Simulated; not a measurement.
# RhSe, r2SCAN with spin-orbit coupling: a self-consistent calculation at fixed positions

Program: an electronic-structure code (development build), plane waves with its own PAW datasets. The cell is a known structure type with other elements put in, at an estimated volume. It was generated, and needn't be a real material.

## Input

Lengths are in Å, energies in eV and positions fractional. Keys for the starting density, mixing and convergence are left out.

```yaml
crystal:
  lattice:
    - [0.0, 2.668211, 2.668211]
    - [2.668211, 0.0, 2.668211]
    - [2.668211, 2.668211, 0.0]
  atoms:
    - { symbol: Rh, position: [0.0, 0.0, 0.0] }
    - { symbol: Se, position: [0.5, 0.5, 0.5] }
kpoints:
  mp_grid: { grid: [6, 6, 6], shift: [0.0, 0.0, 0.0] }
magnetization:
  noncollinear: true
  spin_orbit: true
scf:
  occupations: { method: fermi_dirac }
hamiltonian:
  pseudopotentials: { kind: paw_fr }
  xc: r2scan
basis:
  ecutwfc: 500
```

## Result

- Free energy: -11883.3317 eV per cell, -5941.6658 eV per atom (its zero depends on the PAW datasets)
- Energy extrapolated to zero smearing: -11883.3108 eV per cell
- Valence electrons: 33
- k-points at the start of the run: 16
- Spin: spinor wavefunctions, with every site's spin moment under 0.01 μB

Electrons near each atom are the smooth valence density's integral over a sphere (radii in Å: Rh 1.40, Se 1.40). The spheres may overlap, only waves up to 11 Å⁻¹ are summed, and the values aren't ionic charges.

| Atom | Electrons |
|---|---|
| Rh 1 | 16.06 |
| Se 2 | 15.07 |

Long-wave Fourier components of the smooth valence density, as its integral over the cell times exp(-iG·r), in electrons:

| h k l | d, Å | Re | Im |
|---|---|---|---|
| 0 0 1 | 3.081 | -0.07 | 0.00 |
| 0 1 0 | 3.081 | -0.07 | 0.00 |
| 1 0 0 | 3.081 | -0.07 | 0.00 |
| 1 1 1 | 3.081 | -0.07 | 0.00 |
| 0 1 1 | 2.668 | 19.6 | 0.00 |
| 1 0 1 | 2.668 | 19.6 | 0.00 |
| 1 1 0 | 2.668 | 19.6 | 0.00 |
| 1 2 1 | 1.887 | 13.4 | 0.00 |
| 2 1 1 | 1.887 | 13.4 | 0.00 |
| 0 1 -1 | 1.887 | 13.4 | 0.00 |
| 1 0 -1 | 1.887 | 13.4 | 0.00 |
| 1 1 2 | 1.887 | 13.4 | 0.00 |
| 1 -1 0 | 1.887 | 13.4 | 0.00 |
| 1 1 -1 | 1.609 | -1.64 | 0.00 |

This state isn't known to be the ground state.
